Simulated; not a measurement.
# Ga2Ru2, PBE0: a self-consistent calculation at fixed positions

Program: an electronic-structure code (development build), plane waves with its own PAW datasets. The cell is strained, with displaced atoms. It was generated, and needn't be a real material.

## Input

Lengths are in Å, energies in eV and positions fractional. Keys for the starting density, mixing and convergence are left out.

```yaml
crystal:
  lattice:
    - [5.937477, 0.000214, -0.005142]
    - [0.000107, 2.972047, -0.001594]
    - [-0.002571, -0.001594, 2.971911]
  atoms:
    - { symbol: Ga, position: [0.999889, 0.935773, 0.014751] }
    - { symbol: Ga, position: [0.517536, 0.976273, 0.964185] }
    - { symbol: Ru, position: [0.251683, 0.533025, 0.477372], spin: 2.0 }
    - { symbol: Ru, position: [0.754103, 0.51933, 0.491403], spin: 2.0 }
kpoints:
  mp_grid: { grid: [3, 6, 6], shift: [0, 0, 0] }
magnetization:
  spin_polarized: true
scf:
  occupations: { method: fermi_dirac }
hamiltonian:
  pseudopotentials: { kind: paw }
  xc: pbe0
basis:
  ecutwfc: 420
```

## Result

- Free energy: -19327.7130 eV per cell, -4831.9282 eV per atom (its zero depends on the PAW datasets)
- Energy extrapolated to zero smearing: -19327.7065 eV per cell
- Valence electrons: 58
- k-points at the start of the run: 56
- Spin: collinear
- Total spin moment of the cell: about 0.8 μB

Electrons near each atom are the smooth valence density's integral over a sphere (radii in Å: Ga 1.40, Ru 1.40). The spheres may overlap, only waves up to 11 Å⁻¹ are summed, and the values aren't ionic charges. The spin moments are the program's own, from other spheres that don't overlap.

| Atom | Electrons | Spin moment, μB |
|---|---|---|
| Ga 1 | 12.76 | -0.01 |
| Ga 2 | 12.65 | -0.01 |
| Ru 3 | 15.43 | 0.58 |
| Ru 4 | 15.60 | 0.14 |

Long-wave Fourier components of the smooth valence density, as the integral over the cell of the density times exp(-iG·r), in electrons:

| h k l | d, Å | Re | Im |
|---|---|---|---|
| 1 0 0 | 5.938 | 0.29 | 1.33 |
| 0 1 0 | 2.972 | -1.75 | 8.16 |
| 0 0 1 | 2.972 | -1.36 | -0.71 |
| 2 0 0 | 2.969 | -1.35 | -1.28 |
| 1 0 -1 | 2.659 | 1.07 | 3.54 |
| 1 1 0 | 2.658 | -0.07 | 2.92 |
| 1 -1 0 | 2.658 | -1.26 | -1.32 |
| 1 0 1 | 2.656 | -0.87 | -1.88 |
| 0 1 -1 | 2.103 | 25.6 | -0.34 |
| 2 0 -1 | 2.102 | 26.0 | -4.10 |
| 2 1 0 | 2.100 | 26.0 | -0.16 |
| 0 1 1 | 2.100 | 26.0 | 4.02 |
| 2 -1 0 | 2.100 | 25.6 | -3.85 |
| 2 0 1 | 2.099 | 26.7 | 0.13 |

This state isn't known to be the ground state.
